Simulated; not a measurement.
# SeEu, a composed functional: a self-consistent calculation at fixed positions

Program: an electronic-structure code (development build), plane waves with its own PAW datasets. The cell is a known structure type with other elements put in, at an estimated volume. It was generated, and needn't be a real material.

## Input

Lengths are in Å, energies in eV and positions fractional. Keys for the starting density, mixing and convergence are left out.

```yaml
crystal:
  lattice:
    - [0.0, 2.995222, 2.995222]
    - [2.995222, 0.0, 2.995222]
    - [2.995222, 2.995222, 0.0]
  atoms:
    - { symbol: Se, position: [0.5, 0.5, 0.5] }
    - { symbol: Eu, position: [0.0, 0.0, 0.0], spin: 7.0 }
kpoints:
  mp_grid: { grid: [3, 3, 3], shift: [0, 0, 0] }
magnetization:
  spin_polarized: true
scf:
  occupations: { method: fermi_dirac }
hamiltonian:
  pseudopotentials: { kind: paw }
  xc:
    exchange: hjs_pbesol
    correlation: pbesol
    exx: { coeff: 0.264, omega: 0.291 }
basis:
  ecutwfc: 420
```

## Result

The hybrid ran on the mesh above. Its free energy and density were then corrected to a 5×5×5 mesh, by adding the change that a PBEsol run showed between the two meshes.

- Free energy: -14138.5428 eV per cell, -7069.2714 eV per atom (its zero depends on the PAW datasets)
- Valence electrons: 33
- k-points at the start of the run: 4
- Spin: collinear
- Total spin moment of the cell: about 7.0 μB

Electrons near each atom are the smooth valence density's integral over a sphere (radii in Å: Se 1.40, Eu 1.40). The spheres may overlap, only waves up to 11 Å⁻¹ are summed, and the values aren't ionic charges. The spin moments are the program's own, from other spheres that don't overlap.

| Atom | Electrons | Spin moment, μB |
|---|---|---|
| Se 1 | 15.24 | -0.05 |
| Eu 2 | 14.90 | 6.88 |

Long-wave Fourier components of the smooth valence density, as its integral over the cell times exp(-iG·r), in electrons:

| h k l | d, Å | Re | Im |
|---|---|---|---|
| 1 1 1 | 3.459 | -0.98 | 0.00 |
| 0 0 1 | 3.459 | -0.98 | 0.00 |
| 0 1 0 | 3.459 | -0.98 | 0.00 |
| 1 0 0 | 3.459 | -0.98 | 0.00 |
| 0 1 1 | 2.995 | 20.8 | 0.00 |
| 1 0 1 | 2.995 | 20.8 | 0.00 |
| 1 1 0 | 2.995 | 20.8 | 0.00 |
| 1 1 2 | 2.118 | 14.8 | 0.00 |
| 1 2 1 | 2.118 | 14.8 | 0.00 |
| 1 -1 0 | 2.118 | 14.8 | 0.00 |
| 2 1 1 | 2.118 | 14.8 | 0.00 |
| 0 1 -1 | 2.118 | 14.8 | 0.00 |
| 1 0 -1 | 2.118 | 14.8 | 0.00 |
| 0 1 2 | 1.806 | -1.81 | 0.00 |

This state isn't known to be the ground state.
